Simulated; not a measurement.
# Sr4Sn2S8, r2SCAN: a self-consistent calculation at fixed positions

Program: an electronic-structure code (development build), plane waves with its own PAW datasets. The cell is strained, with displaced atoms. It was generated, and needn't be a real material.

## Input

Lengths are in Å, energies in eV and positions fractional. Keys for the starting density, mixing and convergence are left out.

```yaml
crystal:
  lattice:
    - [-10.194575, -0.069428, -0.02803]
    - [-0.025701, -5.219379, 3.584637]
    - [0.046051, 5.347014, 3.766331]
  atoms:
    - { symbol: Sr, position: [0.010856, 0.212627, 0.200083] }
    - { symbol: Sr, position: [0.496144, 0.239163, 0.258115] }
    - { symbol: Sr, position: [0.753392, 0.513388, 0.814532] }
    - { symbol: Sr, position: [0.241087, 0.855155, 0.464571] }
    - { symbol: Sn, position: [0.732332, 0.871468, 0.479527] }
    - { symbol: Sn, position: [0.258371, 0.443546, 0.922928] }
    - { symbol: S, position: [0.943463, 0.064742, 0.655486] }
    - { symbol: S, position: [0.05178, 0.668972, 0.106933] }
    - { symbol: S, position: [0.538276, 0.120263, 0.658065] }
    - { symbol: S, position: [0.455305, 0.69416, 0.122865] }
    - { symbol: S, position: [0.748277, 0.492289, 0.369793] }
    - { symbol: S, position: [0.252327, 0.394302, 0.517955] }
    - { symbol: S, position: [0.742736, 0.966222, 0.154575] }
    - { symbol: S, position: [0.266458, 0.097133, 0.023086] }
kpoints:
  mp_grid: { grid: [2, 3, 3], shift: [0.0, 0.0, 0.5] }
magnetization:
  spin_polarized: false
scf:
  occupations: { method: fermi_dirac }
  lower_state_search: "off"
hamiltonian:
  pseudopotentials: { kind: paw }
  xc: r2scan
basis:
  ecutwfc: 500
```

## Result

- Free energy: -33564.9591 eV per cell, -2397.4971 eV per atom (its zero depends on the PAW datasets)
- Energy extrapolated to zero smearing: -33564.9591 eV per cell
- Valence electrons: 116
- k-points at the start of the run: 10
- Spin: not polarised

Electrons near each atom are the smooth valence density's integral over a sphere (radii in Å: Sr 1.40, Sn 1.40, S 1.32). The spheres may overlap, only waves up to 11 Å⁻¹ are summed, and the values aren't ionic charges.

| Atom | Electrons |
|---|---|
| Sr 1 | 7.97 |
| Sr 2 | 8.04 |
| Sr 3 | 7.95 |
| Sr 4 | 7.96 |
| Sn 5 | 12.36 |
| Sn 6 | 12.12 |
| S 7 | 5.25 |
| S 8 | 5.26 |
| S 9 | 5.26 |
| S 10 | 5.23 |
| S 11 | 5.47 |
| S 12 | 5.30 |
| S 13 | 5.41 |
| S 14 | 5.35 |

Long-wave Fourier components of the smooth valence density, as the integral over the cell of the density times exp(-iG·r), in electrons:

| h k l | d, Å | Re | Im |
|---|---|---|---|
| 1 0 0 | 10.194 | -2.72 | -0.93 |
| 0 0 1 | 6.131 | -2.37 | -12.1 |
| 0 1 0 | 5.936 | 0.75 | -5.56 |
| 1 0 -1 | 5.283 | 1.99 | -16.3 |
| 0 1 -1 | 5.280 | -17.7 | -0.53 |
| 1 0 1 | 5.226 | 3.51 | -14.5 |
| 1 1 0 | 5.137 | -9.17 | 11.0 |
| 1 -1 0 | 5.122 | 10.3 | 8.53 |
| 2 0 0 | 5.097 | -24.8 | -1.28 |
| 1 1 -1 | 4.715 | 0.63 | 0.32 |
| 1 -1 1 | 4.663 | 1.71 | 4.84 |
| 2 0 -1 | 3.943 | 10.1 | 15.2 |
| 2 0 1 | 3.896 | 5.10 | -8.64 |
| 2 1 0 | 3.873 | 11.4 | -15.7 |

This state isn't known to be the ground state.
